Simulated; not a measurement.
# Ga4BiAg2, a composed functional: a self-consistent calculation at fixed positions

Program: an electronic-structure code (development build), plane waves with its own PAW datasets. The cell is a known structure type with other elements put in, at an estimated volume. It was generated, and needn't be a real material.

## Input

Lengths are in Å, energies in eV and positions fractional. Keys for the starting density, mixing and convergence are left out.

```yaml
crystal:
  lattice:
    - [0.0, 0.0, 5.457889]
    - [3.431373, -3.431373, 2.728944]
    - [3.431373, 3.431373, -2.728944]
  atoms:
    - { symbol: Ga, position: [0.302, 0.0, 0.604] }
    - { symbol: Ga, position: [0.302, 0.396, 0.0] }
    - { symbol: Ga, position: [0.698, 0.0, 0.396] }
    - { symbol: Ga, position: [0.698, 0.604, 0.0] }
    - { symbol: Bi, position: [0.0, 0.0, 0.0] }
    - { symbol: Ag, position: [0.75, 0.5, 0.5] }
    - { symbol: Ag, position: [0.25, 0.5, 0.5] }
kpoints:
  mp_grid: { grid: [4, 4, 4], shift: [0.0, 0.5, 0.5] }
magnetization:
  spin_polarized: false
scf:
  occupations: { method: fermi_dirac }
  lower_state_search: "off"
hamiltonian:
  pseudopotentials: { kind: paw }
  xc:
    exchange: { pbe: { weight: 1.0, kappa: 0.797, mu: 0.151 } }
    correlation: lda
basis:
  ecutwfc: 420
```

## Result

- Free energy: -42691.6528 eV per cell, -6098.8075 eV per atom (its zero depends on the PAW datasets)
- Energy extrapolated to zero smearing: -42691.6081 eV per cell
- Valence electrons: 105
- k-points at the start of the run: 11
- Spin: not polarised

Electrons near each atom are the smooth valence density's integral over a sphere (radii in Å: Ga 1.40, Bi 1.40, Ag 1.40). The spheres may overlap, only waves up to 11 Å⁻¹ are summed, and the values aren't ionic charges.

| Atom | Electrons |
|---|---|
| Ga 1 | 12.03 |
| Ga 2 | 12.03 |
| Ga 3 | 12.03 |
| Ga 4 | 12.03 |
| Bi 5 | 12.81 |
| Ag 6 | 18.16 |
| Ag 7 | 18.16 |

Long-wave Fourier components of the smooth valence density, as its integral over the cell times exp(-iG·r), in electrons:

| h k l | d, Å | Re | Im |
|---|---|---|---|
| 0 1 0 | 4.853 | -16.1 | 0.00 |
| 0 0 1 | 4.853 | -16.1 | 0.00 |
| 1 0 -1 | 4.272 | -3.06 | 0.00 |
| 1 1 0 | 4.272 | -3.06 | 0.00 |
| 1 0 0 | 4.272 | -3.06 | 0.00 |
| 1 1 -1 | 4.272 | -3.06 | 0.00 |
| 0 1 1 | 3.431 | 5.70 | 0.00 |
| 0 1 -1 | 3.431 | 5.70 | 0.00 |
| 2 1 -1 | 2.729 | 18.1 | 0.00 |
| 1 2 0 | 2.675 | 15.6 | 0.00 |
| 1 2 -1 | 2.675 | 15.6 | 0.00 |
| 1 -1 -1 | 2.675 | 15.6 | 0.00 |
| 1 0 1 | 2.675 | 15.6 | 0.00 |
| 1 0 -2 | 2.675 | 15.6 | 0.00 |

This state isn't known to be the ground state.
